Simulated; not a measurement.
# As2O2Br2, PBE: a self-consistent calculation at fixed positions

Program: an electronic-structure code (development build), plane waves with its own PAW datasets. The cell is a known structure type with other elements put in, then strained and with its atoms displaced. It was generated, and needn't be a real material.

## Input

Lengths are in Å, energies in eV and positions fractional. Keys for the starting density, mixing and convergence are left out.

```yaml
crystal:
  lattice:
    - [3.641445, -0.004345, -0.006531]
    - [-0.004345, 3.653631, -0.004947]
    - [-0.013341, -0.010104, 7.519417]
  atoms:
    - { symbol: As, position: [0.990677, 0.501377, 0.143864] }
    - { symbol: As, position: [0.499942, 0.005324, 0.854477] }
    - { symbol: O, position: [0.996025, 0.996589, 0.99269] }
    - { symbol: O, position: [0.498538, 0.494331, 0.997689] }
    - { symbol: Br, position: [0.0005, 0.507395, 0.659467] }
    - { symbol: Br, position: [0.501562, 0.999568, 0.344003] }
kpoints:
  mp_grid: { grid: [5, 5, 3], shift: [0.5, 0.5, 0.5] }
magnetization:
  spin_polarized: false
scf:
  occupations: { method: fermi_dirac, width: 0.0116 }
  lower_state_search: "off"
hamiltonian:
  pseudopotentials: { kind: paw }
  xc: pbe
basis:
  ecutwfc: 420
```

## Result

- Free energy: -16412.0588 eV per cell, -2735.3431 eV per atom (its zero depends on the PAW datasets)
- Energy extrapolated to zero smearing: -16412.0588 eV per cell
- Valence electrons: 56
- k-points at the start of the run: 38
- Spin: not polarised

Electrons near each atom are the smooth valence density's integral over a sphere (radii in Å: As 1.40, O 0.95, Br 1.40). The spheres may overlap, only waves up to 11 Å⁻¹ are summed, and the values aren't ionic charges.

| Atom | Electrons |
|---|---|
| As 1 | 13.74 |
| As 2 | 13.83 |
| O 3 | 5.66 |
| O 4 | 5.66 |
| Br 5 | 6.07 |
| Br 6 | 6.05 |

Long-wave Fourier components of the smooth valence density, as its integral over the cell times exp(-iG·r), in electrons:

| h k l | d, Å | Re | Im |
|---|---|---|---|
| 0 0 1 | 7.519 | 21.6 | 0.52 |
| 0 0 2 | 3.760 | 1.05 | 0.60 |
| 0 1 0 | 3.654 | 0.00 | -0.15 |
| 1 0 0 | 3.641 | -0.02 | 0.74 |
| 0 1 -1 | 3.290 | -0.36 | -11.3 |
| 0 1 1 | 3.283 | 0.06 | 10.7 |
| 1 0 -1 | 3.282 | -0.39 | 11.1 |
| 1 0 1 | 3.273 | 0.64 | -10.3 |
| 0 1 -2 | 2.624 | -0.56 | -21.6 |
| 1 0 -2 | 2.620 | -0.38 | 21.0 |
| 0 1 2 | 2.617 | 0.31 | 21.5 |
| 1 0 2 | 2.611 | 0.57 | -21.0 |
| 1 -1 0 | 2.582 | -13.9 | -1.05 |
| 1 1 0 | 2.576 | -13.9 | 0.33 |

This state isn't known to be the ground state.
